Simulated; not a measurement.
# VSb, PBE: a self-consistent calculation at fixed positions

Program: an electronic-structure code (development build), plane waves with its own PAW datasets. The cell is a known structure type with other elements put in, at an estimated volume. It was generated, and needn't be a real material.

## Input

Lengths are in Å, energies in eV and positions fractional. Keys for the starting density, mixing and convergence are left out.

```yaml
crystal:
  lattice:
    - [0.0, 3.07915741, 3.07915741]
    - [3.07915741, 0.0, 3.07915741]
    - [3.07915741, 3.07915741, 0.0]
  atoms:
    - { symbol: V, position: [0.75, 0.75, 0.75], spin: 2, spin_axis: [1.0, 0.0, 0.0] }
    - { symbol: Sb, position: [0.0, 0.0, 0.0] }
kpoints:
  mp_grid: { grid: [5, 5, 5], shift: [0.0, 0.0, 0.0] }
magnetization:
  noncollinear: true
  spin_orbit: false
  spin_spiral: { q: [0.0, 0.0, 0.0] }
scf:
  occupations: { method: fermi_dirac }
hamiltonian:
  pseudopotentials: { kind: paw }
  xc: pbe
basis:
  ecutwfc: 420
```

## Result

- Free energy: -9395.7092 eV per cell, -4697.8546 eV per atom (its zero depends on the PAW datasets)
- Energy extrapolated to zero smearing: -9395.6714 eV per cell
- Valence electrons: 28
- k-points at the start of the run: 10
- Spin: spinor wavefunctions

Electrons near each atom are the smooth valence density's integral over a sphere (radii in Å: V 1.40, Sb 1.40). The spheres may overlap, only waves up to 11 Å⁻¹ are summed, and the values aren't ionic charges. The spin moments are the program's own, under a smooth weight round each atom that overlaps its neighbours', so an atom can show some of a neighbour's spin and they needn't add up to the total. Each is in the spiral's frame at its atom.

| Atom | Electrons | Spin moment (x, y, z), μB |
|---|---|---|
| V 1 | 11.94 | 1.80, 0.00, 0.00 |
| Sb 2 | 13.33 | -0.10, 0.00, 0.00 |

Long-wave Fourier components of the smooth valence density, as its integral over the cell times exp(-iG·r), in electrons:

| h k l | d, Å | Re | Im |
|---|---|---|---|
| 0 1 0 | 3.555 | 10.1 | 9.22 |
| 1 0 0 | 3.555 | 10.1 | 9.22 |
| 1 1 1 | 3.555 | 10.1 | -9.22 |
| 0 0 1 | 3.555 | 10.1 | 9.22 |
| 0 1 1 | 3.079 | 0.61 | 0.00 |
| 1 0 1 | 3.079 | 0.61 | 0.00 |
| 1 1 0 | 3.079 | 0.61 | 0.00 |
| 1 2 1 | 2.177 | 12.8 | 0.00 |
| 2 1 1 | 2.177 | 12.8 | 0.00 |
| 0 1 -1 | 2.177 | 12.8 | 0.00 |
| 1 0 -1 | 2.177 | 12.8 | 0.00 |
| 1 1 2 | 2.177 | 12.8 | 0.00 |
| 1 -1 0 | 2.177 | 12.8 | 0.00 |
| 1 2 2 | 1.857 | 5.23 | 5.26 |

This state isn't known to be the ground state.
